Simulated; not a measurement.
# Cl2, r2SCAN: a self-consistent calculation at fixed positions

Program: an electronic-structure code (development build), plane waves with its own PAW datasets. The system is an isolated atom, molecule or cluster in a periodic box.

## Input

Lengths are in Å, energies in eV and positions fractional. Keys for the starting density, mixing and convergence are left out.

```yaml
crystal:
  lattice:
    - [13.182797, 0.0, 0.0]
    - [0.0, 10.792047, 0.0]
    - [0.0, 0.0, 9.968215]
  atoms:
    - { symbol: Cl, position: [0.319652, 0.306053, 0.940924] }
    - { symbol: Cl, position: [0.445254, 0.277901, 0.806755] }
kpoints:
  mp_grid: { grid: [1, 1, 1], shift: [0.0, 0.0, 0.0] }
magnetization:
  spin_polarized: false
scf:
  occupations: { method: fermi_dirac }
  lower_state_search: "off"
hamiltonian:
  pseudopotentials: { kind: paw }
  xc: r2scan
basis:
  ecutwfc: 500
```

## Result

- Free energy: -2166.8373 eV per cell, -1083.4186 eV per atom (its zero depends on the PAW datasets)
- Energy extrapolated to zero smearing: -2166.8373 eV per cell
- Valence electrons: 14
- k-points at the start of the run: 1
- Spin: not polarised

Electrons near each atom are the smooth valence density's integral over a sphere (radii in Å: Cl 1.28). The spheres may overlap, only waves up to 11 Å⁻¹ are summed, and the values aren't ionic charges.

| Atom | Electrons |
|---|---|
| Cl 1 | 6.05 |
| Cl 2 | 6.05 |

Long-wave Fourier components of the smooth valence density, as its integral over the cell times exp(-iG·r), in electrons:

| h k l | d, Å | Re | Im |
|---|---|---|---|
| 1 0 0 | 13.183 | -9.22 | -8.39 |
| 0 1 0 | 10.792 | -3.42 | -12.7 |
| 0 0 1 | 9.968 | 8.39 | 8.52 |
| 1 1 0 | 8.351 | -5.53 | 10.8 |
| 1 -1 0 | 8.351 | 9.51 | -6.07 |
| 1 0 1 | 7.951 | -0.49 | -12.5 |
| 1 0 -1 | 7.951 | -8.72 | 0.47 |
| 0 1 1 | 7.322 | 5.45 | -9.33 |
| 0 1 -1 | 7.322 | -10.1 | -5.73 |
| 2 0 0 | 6.591 | 0.80 | 8.50 |
| 1 1 1 | 6.401 | -11.2 | 3.51 |
| 1 1 -1 | 6.401 | 2.80 | 8.50 |
| 1 -1 1 | 6.401 | 11.5 | 2.62 |
| 1 -1 -1 | 6.401 | 1.55 | -7.29 |

This state isn't known to be the ground state.
